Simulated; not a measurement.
# Se8Sn2Cd2Cu4, PBE: a self-consistent calculation at fixed positions

Program: an electronic-structure code (development build), plane waves with its own PAW datasets. The cell is a slab in vacuum. It was generated, and needn't be a real material.

## Input

Lengths are in Å, energies in eV and positions fractional. Keys for the starting density, mixing and convergence are left out.

```yaml
crystal:
  lattice:
    - [5.71852, 0.0, 0.0]
    - [2.744974, -10.160238, 0.0]
    - [0.0, 0.0, 23.90490486]
  atoms:
    - { symbol: Se, position: [0.267332, 0.99447, 0.44917452] }
    - { symbol: Se, position: [0.049895, 0.459732, 0.57821334] }
    - { symbol: Se, position: [0.437177, 0.641092, 0.48243522] }
    - { symbol: Se, position: [0.177335, 0.097986, 0.59133117] }
    - { symbol: Se, position: [0.82941, 0.768594, 0.38377937] }
    - { symbol: Se, position: [0.631677, 0.213794, 0.51113653] }
    - { symbol: Se, position: [0.061784, 0.396385, 0.41646613] }
    - { symbol: Se, position: [0.875422, 0.855302, 0.53639359] }
    - { symbol: Sn, position: [0.378891, 0.193817, 0.43343597] }
    - { symbol: Sn, position: [0.180049, 0.659269, 0.55483812] }
    - { symbol: Cd, position: [0.736721, 0.432366, 0.48942011] }
    - { symbol: Cd, position: [0.563525, 0.898803, 0.61622063] }
    - { symbol: Cu, position: [0.611035, 0.798911, 0.46126741] }
    - { symbol: Cu, position: [0.391876, 0.258924, 0.58496717] }
    - { symbol: Cu, position: [0.184737, 0.574971, 0.39945799] }
    - { symbol: Cu, position: [0.988486, 0.039611, 0.52578034] }
kpoints:
  mp_grid: { grid: [3, 2, 1], shift: [0.5, 0.0, 0.0] }
magnetization:
  spin_polarized: false
scf:
  occupations: { method: fermi_dirac }
hamiltonian:
  pseudopotentials: { kind: paw }
  xc: pbe
basis:
  ecutwfc: 420
efield:
  axis: 3
  dipole_correction: true
```

## Result

- Free energy: -98807.4670 eV per cell, -6175.4667 eV per atom (its zero depends on the PAW datasets)
- Energy extrapolated to zero smearing: -98807.3429 eV per cell
- Valence electrons: 272
- k-points at the start of the run: 4
- Spin: not polarised

Electrons near each atom are the smooth valence density's integral over a sphere (radii in Å: Se 1.40, Sn 1.40, Cd 1.40, Cu 1.40). The spheres may overlap, only waves up to 11 Å⁻¹ are summed, and the values aren't ionic charges.

| Atom | Electrons |
|---|---|
| Se 1 | 15.13 |
| Se 2 | 15.02 |
| Se 3 | 15.48 |
| Se 4 | 15.26 |
| Se 5 | 14.95 |
| Se 6 | 15.36 |
| Se 7 | 15.24 |
| Se 8 | 15.32 |
| Sn 9 | 12.46 |
| Sn 10 | 12.59 |
| Cd 11 | 18.90 |
| Cd 12 | 18.64 |
| Cu 13 | 18.87 |
| Cu 14 | 18.60 |
| Cu 15 | 18.43 |
| Cu 16 | 19.15 |

Long-wave Fourier components of the smooth valence density, as its integral over the cell times exp(-iG·r), in electrons:

| h k l | d, Å | Re | Im |
|---|---|---|---|
| 0 0 1 | 23.905 | -244 | 3.40 |
| 0 0 2 | 11.953 | 171 | -5.57 |
| 0 1 0 | 10.160 | 7.23 | 8.03 |
| 0 1 1 | 9.351 | 8.28 | 16.2 |
| 0 1 -1 | 9.351 | -20.8 | -25.9 |
| 0 0 3 | 7.968 | -80.6 | 5.74 |
| 0 1 2 | 7.741 | -19.1 | -34.3 |
| 0 1 -2 | 7.741 | 27.7 | 30.4 |
| 0 1 3 | 6.270 | 20.2 | 35.8 |
| 0 1 -3 | 6.270 | -27.1 | -22.6 |
| 0 0 4 | 5.976 | 4.28 | -3.85 |
| 1 0 0 | 5.521 | 2.16 | -17.8 |
| 1 1 0 | 5.488 | -43.2 | 10.6 |
| 1 0 1 | 5.379 | 1.14 | 5.03 |

This state isn't known to be the ground state.
